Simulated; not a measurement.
# Ge2LuRh2, r2SCAN: a self-consistent calculation at fixed positions

Program: an electronic-structure code (development build), plane waves with its own PAW datasets. The cell is a known structure type with other elements put in, at an estimated volume. It was generated, and needn't be a real material.

## Input

Lengths are in Å, energies in eV and positions fractional. Keys for the starting density, mixing and convergence are left out.

```yaml
crystal:
  lattice:
    - [0.0, 4.050846, 0.0]
    - [4.050846, 0.0, 0.0]
    - [2.025423, 2.025423, -4.971263]
  atoms:
    - { symbol: Ge, position: [0.362, 0.362, 0.276] }
    - { symbol: Ge, position: [0.638, 0.638, 0.724] }
    - { symbol: Lu, position: [0.0, 0.0, 0.0] }
    - { symbol: Rh, position: [0.75, 0.25, 0.5] }
    - { symbol: Rh, position: [0.25, 0.75, 0.5] }
kpoints:
  mp_grid: { grid: [5, 5, 4], shift: [0.0, 0.0, 0.0] }
magnetization:
  spin_polarized: false
scf:
  occupations: { method: fermi_dirac, width: 0.0972 }
  lower_state_search: "off"
hamiltonian:
  pseudopotentials: { kind: paw }
  xc: r2scan
basis:
  ecutwfc: 500
```

## Result

- Free energy: -36183.6571 eV per cell, -7236.7314 eV per atom (its zero depends on the PAW datasets)
- Energy extrapolated to zero smearing: -36183.6149 eV per cell
- Valence electrons: 87
- k-points at the start of the run: 33
- Spin: not polarised

Electrons near each atom are the smooth valence density's integral over a sphere (radii in Å: Ge 1.40, Lu 1.40, Rh 1.40). The spheres may overlap, only waves up to 11 Å⁻¹ are summed, and the values aren't ionic charges.

| Atom | Electrons |
|---|---|
| Ge 1 | 13.75 |
| Ge 2 | 13.75 |
| Lu 3 | 22.80 |
| Rh 4 | 16.79 |
| Rh 5 | 16.79 |

Long-wave Fourier components of the smooth valence density, as the integral over the cell of the density times exp(-iG·r), in electrons:

| h k l | d, Å | Re | Im |
|---|---|---|---|
| 0 0 1 | 4.971 | -11.1 | 0.00 |
| 0 1 0 | 3.751 | 5.16 | 0.00 |
| 0 1 1 | 3.751 | 5.16 | 0.00 |
| 1 0 0 | 3.751 | 5.16 | 0.00 |
| 1 0 1 | 3.751 | 5.16 | 0.00 |
| 1 1 1 | 2.864 | 14.8 | 0.00 |
| 1 -1 0 | 2.864 | 14.8 | 0.00 |
| 0 1 2 | 2.565 | 30.6 | 0.00 |
| 0 1 -1 | 2.565 | 30.6 | 0.00 |
| 1 0 2 | 2.565 | 30.6 | 0.00 |
| 1 0 -1 | 2.565 | 30.6 | 0.00 |
| 0 0 2 | 2.486 | 16.5 | 0.00 |
| 1 1 0 | 2.482 | 30.1 | 0.00 |
| 1 1 2 | 2.482 | 30.1 | 0.00 |

This state isn't known to be the ground state.
